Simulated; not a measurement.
# Mn2Fe4Si2, r2SCAN: a self-consistent calculation at fixed positions

Program: an electronic-structure code (development build), plane waves with its own PAW datasets. The cell is a crystal's, with a point defect. It was generated, and needn't be a real material.

## Input

Lengths are in Å, energies in eV and positions fractional. Keys for the starting density, mixing and convergence are left out.

```yaml
crystal:
  lattice:
    - [-5.798223, 2.83579, 3.082929]
    - [2.799027, 0.082693, 2.800068]
    - [2.922234, 2.922549, -0.040514]
  atoms:
    - { symbol: Mn, position: [0.000849, 0.965628, 0.035038] }
    - { symbol: Mn, position: [0.505463, 0.493239, 0.531623] }
    - { symbol: Fe, position: [0.103292, 0.361754, 0.349517] }
    - { symbol: Fe, position: [0.585751, 0.852765, 0.880207] }
    - { symbol: Si, position: [0.3605, 0.183425, 0.097511] }
    - { symbol: Fe, position: [0.870976, 0.657859, 0.634429] }
    - { symbol: Si, position: [0.282273, 0.778518, 0.749221] }
    - { symbol: Fe, position: [0.742511, 0.229693, 0.279057] }
kpoints:
  mp_grid: { grid: [3, 5, 5], shift: [0.0, 0.5, 0.5] }
magnetization:
  spin_polarized: false
scf:
  occupations: { method: fermi_dirac, width: 0.0206 }
  lower_state_search: "off"
hamiltonian:
  pseudopotentials: { kind: paw }
  xc: r2scan
basis:
  ecutwfc: 500
```

## Result

- Free energy: -27022.7265 eV per cell, -3377.8408 eV per atom (its zero depends on the PAW datasets)
- Energy extrapolated to zero smearing: -27022.7148 eV per cell
- Valence electrons: 102
- k-points at the start of the run: 38
- Spin: not polarised

Electrons near each atom are the smooth valence density's integral over a sphere (radii in Å: Mn 1.40, Fe 1.40, Si 1.40). The spheres may overlap, only waves up to 11 Å⁻¹ are summed, and the values aren't ionic charges.

| Atom | Electrons |
|---|---|
| Mn 1 | 14.84 |
| Mn 2 | 14.99 |
| Fe 3 | 16.03 |
| Fe 4 | 16.32 |
| Si 5 | 3.92 |
| Fe 6 | 15.93 |
| Si 7 | 4.11 |
| Fe 8 | 15.92 |

Long-wave Fourier components of the smooth valence density, as the integral over the cell of the density times exp(-iG·r), in electrons:

| h k l | d, Å | Re | Im |
|---|---|---|---|
| 1 0 0 | 6.770 | 5.99 | 19.2 |
| 0 0 1 | 3.490 | -7.49 | -4.05 |
| 1 -1 -1 | 3.453 | -10.4 | -4.89 |
| 1 0 -1 | 3.388 | 6.42 | 12.2 |
| 2 0 0 | 3.385 | 17.1 | -10.4 |
| 0 1 0 | 3.382 | -5.09 | 0.57 |
| 0 1 1 | 3.325 | 0.82 | 9.96 |
| 1 -1 0 | 3.200 | 9.70 | 8.82 |
| 1 0 1 | 2.878 | -1.98 | -12.0 |
| 1 1 0 | 2.877 | -1.23 | -0.61 |
| 2 -1 -1 | 2.876 | -0.83 | -6.23 |
| 2 0 -1 | 2.714 | 15.0 | -17.1 |
| 1 1 1 | 2.667 | 5.20 | -16.7 |
| 2 -1 0 | 2.569 | 9.52 | -16.9 |

This state isn't known to be the ground state. Spin polarisation was switched off, and a magnetic state may lie much lower.
